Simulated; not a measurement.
# H4O4Pb4Br4, r2SCAN: a self-consistent calculation at fixed positions

Program: an electronic-structure code (development build), plane waves with its own PAW datasets. The cell is a known structure type with other elements put in, at an estimated volume, with no exact symmetry. It was generated, and needn't be a real material.

## Input

Lengths are in Å, energies in eV and positions fractional. Keys for the starting density, mixing and convergence are left out.

```yaml
crystal:
  lattice:
    - [7.28415966, -0.0347434, -0.10801369]
    - [-0.01921827, 3.97678883, -0.01813118]
    - [-0.14645818, -0.04444586, 9.88916402]
  atoms:
    - { symbol: H, position: [0.300963, 0.250495, 0.382678] }
    - { symbol: H, position: [0.204993, 0.743355, 0.882908] }
    - { symbol: H, position: [0.796391, 0.250806, 0.114765] }
    - { symbol: H, position: [0.704187, 0.745492, 0.618293] }
    - { symbol: O, position: [0.377367, 0.252654, 0.458352] }
    - { symbol: O, position: [0.121024, 0.748595, 0.963473] }
    - { symbol: O, position: [0.878253, 0.256787, 0.037303] }
    - { symbol: O, position: [0.622286, 0.75337, 0.534089] }
    - { symbol: Pb, position: [0.190801, 0.248234, 0.08445] }
    - { symbol: Pb, position: [0.310071, 0.752984, 0.58519] }
    - { symbol: Pb, position: [0.692474, 0.256832, 0.412184] }
    - { symbol: Pb, position: [0.811416, 0.738396, 0.917304] }
    - { symbol: Br, position: [0.055771, 0.753795, 0.323879] }
    - { symbol: Br, position: [0.44711, 0.258287, 0.824308] }
    - { symbol: Br, position: [0.553357, 0.757181, 0.17896] }
    - { symbol: Br, position: [0.946579, 0.247887, 0.679804] }
kpoints:
  mp_grid: { grid: [3, 5, 2], shift: [0.0, 0.5, 0.0] }
magnetization:
  spin_polarized: false
scf:
  occupations: { method: gaussian, width: 0.0145 }
  lower_state_search: "off"
hamiltonian:
  pseudopotentials: { kind: paw }
  xc: r2scan
basis:
  ecutwfc: 500
```

## Result

- Free energy: -61200.8682 eV per cell, -3825.0543 eV per atom (its zero depends on the PAW datasets)
- Energy extrapolated to zero smearing: -61200.8682 eV per cell
- Valence electrons: 112
- k-points at the start of the run: 16
- Spin: not polarised

Electrons near each atom are the smooth valence density's integral over a sphere (radii in Å: H 0.66, O 0.95, Pb 1.40, Br 1.40). The spheres may overlap, only waves up to 11 Å⁻¹ are summed, and the values aren't ionic charges.

| Atom | Electrons |
|---|---|
| H 1 | 1.19 |
| H 2 | 0.92 |
| H 3 | 1.00 |
| H 4 | 0.94 |
| O 5 | 5.92 |
| O 6 | 5.84 |
| O 7 | 5.87 |
| O 8 | 5.83 |
| Pb 9 | 11.87 |
| Pb 10 | 11.85 |
| Pb 11 | 11.86 |
| Pb 12 | 11.89 |
| Br 13 | 6.11 |
| Br 14 | 6.10 |
| Br 15 | 6.11 |
| Br 16 | 6.10 |

Long-wave Fourier components of the smooth valence density, as its integral over the cell times exp(-iG·r), in electrons:

| h k l | d, Å | Re | Im |
|---|---|---|---|
| 0 0 1 | 9.886 | 0.30 | -0.58 |
| 1 0 0 | 7.282 | 0.19 | -0.04 |
| 1 0 -1 | 5.948 | 21.2 | -0.23 |
| 1 0 1 | 5.781 | 21.5 | 0.39 |
| 0 0 2 | 4.943 | 27.5 | 0.76 |
| 1 0 -2 | 4.147 | 18.2 | 0.24 |
| 1 0 2 | 4.034 | -17.2 | -0.23 |
| 0 1 0 | 3.977 | -0.96 | -0.03 |
| 0 1 -1 | 3.701 | 9.58 | 0.16 |
| 0 1 1 | 3.678 | -10.9 | -0.64 |
| 2 0 0 | 3.641 | -15.1 | 0.35 |
| 1 -1 0 | 3.505 | -0.25 | -1.00 |
| 1 1 0 | 3.476 | -0.11 | -1.03 |
| 2 0 -1 | 3.450 | 14.7 | -0.28 |

This state isn't known to be the ground state.
